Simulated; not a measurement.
# CaSn3, PBE: a self-consistent calculation at fixed positions

Program: an electronic-structure code (development build), plane waves with its own PAW datasets. The cell is strained, with displaced atoms. It was generated, and needn't be a real material.

## Input

Lengths are in Å, energies in eV and positions fractional. Keys for the starting density, mixing and convergence are left out.

```yaml
crystal:
  lattice:
    - [4.842365, -0.002936, 0.011754]
    - [-0.002936, 4.812145, -0.007059]
    - [0.011754, -0.007059, 4.836344]
  atoms:
    - { symbol: Ca, position: [0.955606, 0.995794, 0.040061] }
    - { symbol: Sn, position: [0.969135, 0.552766, 0.531539] }
    - { symbol: Sn, position: [0.475095, 0.013456, 0.537181] }
    - { symbol: Sn, position: [0.505988, 0.481111, 0.993885] }
kpoints:
  mp_grid: { grid: [4, 4, 4], shift: [0.5, 0.0, 0.5] }
magnetization:
  spin_polarized: false
scf:
  occupations: { method: fermi_dirac }
  lower_state_search: "off"
hamiltonian:
  pseudopotentials: { kind: paw }
  xc: pbe
basis:
  ecutwfc: 420
```

## Result

- Free energy: -19890.9197 eV per cell, -4972.7299 eV per atom (its zero depends on the PAW datasets)
- Energy extrapolated to zero smearing: -19890.8948 eV per cell
- Valence electrons: 52
- k-points at the start of the run: 32
- Spin: not polarised

Electrons near each atom are the smooth valence density's integral over a sphere (radii in Å: Ca 1.40, Sn 1.40). The spheres may overlap, only waves up to 11 Å⁻¹ are summed, and the values aren't ionic charges.

| Atom | Electrons |
|---|---|
| Ca 1 | 8.45 |
| Sn 2 | 12.17 |
| Sn 3 | 12.16 |
| Sn 4 | 12.17 |

Long-wave Fourier components of the smooth valence density, as its integral over the cell times exp(-iG·r), in electrons:

| h k l | d, Å | Re | Im |
|---|---|---|---|
| 1 0 0 | 4.842 | -3.80 | 2.93 |
| 0 0 1 | 4.836 | -3.17 | 3.24 |
| 0 1 0 | 4.812 | -2.80 | 1.56 |
| 1 0 1 | 3.430 | -2.94 | -0.48 |
| 0 1 -1 | 3.416 | -3.11 | -1.57 |
| 1 -1 0 | 3.415 | -1.74 | -6.55 |
| 1 0 -1 | 3.414 | -3.72 | 3.79 |
| 1 1 0 | 3.411 | -3.11 | 3.19 |
| 0 1 1 | 3.406 | -3.73 | -4.49 |
| 1 -1 1 | 2.797 | 27.6 | 1.61 |
| 1 1 1 | 2.789 | 27.4 | -2.53 |
| 1 1 -1 | 2.786 | 26.8 | 5.83 |
| 1 -1 -1 | 2.783 | 24.4 | 9.54 |
| 2 0 0 | 2.421 | 22.7 | 6.44 |

This state isn't known to be the ground state.
